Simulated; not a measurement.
# Sr2F2Ag2S4, PBE: a self-consistent calculation at fixed positions

Program: an electronic-structure code (development build), plane waves with its own PAW datasets. The cell is a known structure type with other elements put in, at an estimated volume. It was generated, and needn't be a real material.

## Input

Lengths are in Å, energies in eV and positions fractional. Keys for the starting density, mixing and convergence are left out.

```yaml
crystal:
  lattice:
    - [3.925598, 0.0, 0.0]
    - [0.0, 3.925598, 0.0]
    - [0.0, 0.0, 13.294485]
  atoms:
    - { symbol: Sr, position: [0.25, 0.25, 0.1025] }
    - { symbol: Sr, position: [0.75, 0.75, 0.8975] }
    - { symbol: F, position: [0.75, 0.25, 0.0] }
    - { symbol: F, position: [0.25, 0.75, 0.0] }
    - { symbol: Ag, position: [0.25, 0.25, 0.6286] }
    - { symbol: Ag, position: [0.75, 0.75, 0.3714] }
    - { symbol: S, position: [0.25, 0.25, 0.379] }
    - { symbol: S, position: [0.75, 0.75, 0.621] }
    - { symbol: S, position: [0.25, 0.25, 0.811] }
    - { symbol: S, position: [0.75, 0.75, 0.189] }
kpoints:
  mp_grid: { grid: [5, 5, 2], shift: [0.5, 0.5, 0.0] }
magnetization:
  spin_polarized: false
scf:
  occupations: { method: fermi_dirac }
  lower_state_search: "off"
hamiltonian:
  pseudopotentials: { kind: paw }
  xc: pbe
basis:
  ecutwfc: 420
```

## Result

- Free energy: -27501.7354 eV per cell, -2750.1735 eV per atom (its zero depends on the PAW datasets)
- Energy extrapolated to zero smearing: -27501.6074 eV per cell
- Valence electrons: 96
- k-points at the start of the run: 12
- Spin: not polarised

Electrons near each atom are the smooth valence density's integral over a sphere (radii in Å: Sr 1.40, F 0.96, Ag 1.40, S 1.32). The spheres may overlap, only waves up to 11 Å⁻¹ are summed, and the values aren't ionic charges.

| Atom | Electrons |
|---|---|
| Sr 1 | 8.15 |
| Sr 2 | 8.15 |
| F 3 | 6.76 |
| F 4 | 6.76 |
| Ag 5 | 17.85 |
| Ag 6 | 17.85 |
| S 7 | 5.00 |
| S 8 | 5.00 |
| S 9 | 5.26 |
| S 10 | 5.26 |

Long-wave Fourier components of the smooth valence density, as its integral over the cell times exp(-iG·r), in electrons:

| h k l | d, Å | Re | Im |
|---|---|---|---|
| 0 0 1 | 13.294 | -0.60 | 0.00 |
| 0 0 2 | 6.647 | 9.48 | 0.00 |
| 0 0 3 | 4.431 | 28.8 | 0.00 |
| 0 1 1 | 3.765 | 15.6 | 0.00 |
| 0 1 -1 | 3.765 | -15.6 | 0.00 |
| 1 0 1 | 3.765 | 15.6 | 0.00 |
| 1 0 -1 | 3.765 | -15.6 | 0.00 |
| 0 1 2 | 3.380 | -26.8 | 0.00 |
| 0 1 -2 | 3.380 | 26.8 | 0.00 |
| 1 0 2 | 3.380 | -26.8 | 0.00 |
| 1 0 -2 | 3.380 | 26.8 | 0.00 |
| 0 0 4 | 3.324 | -29.7 | 0.00 |
| 0 1 3 | 2.938 | 1.88 | 0.00 |
| 0 1 -3 | 2.938 | -1.88 | 0.00 |

This state isn't known to be the ground state.
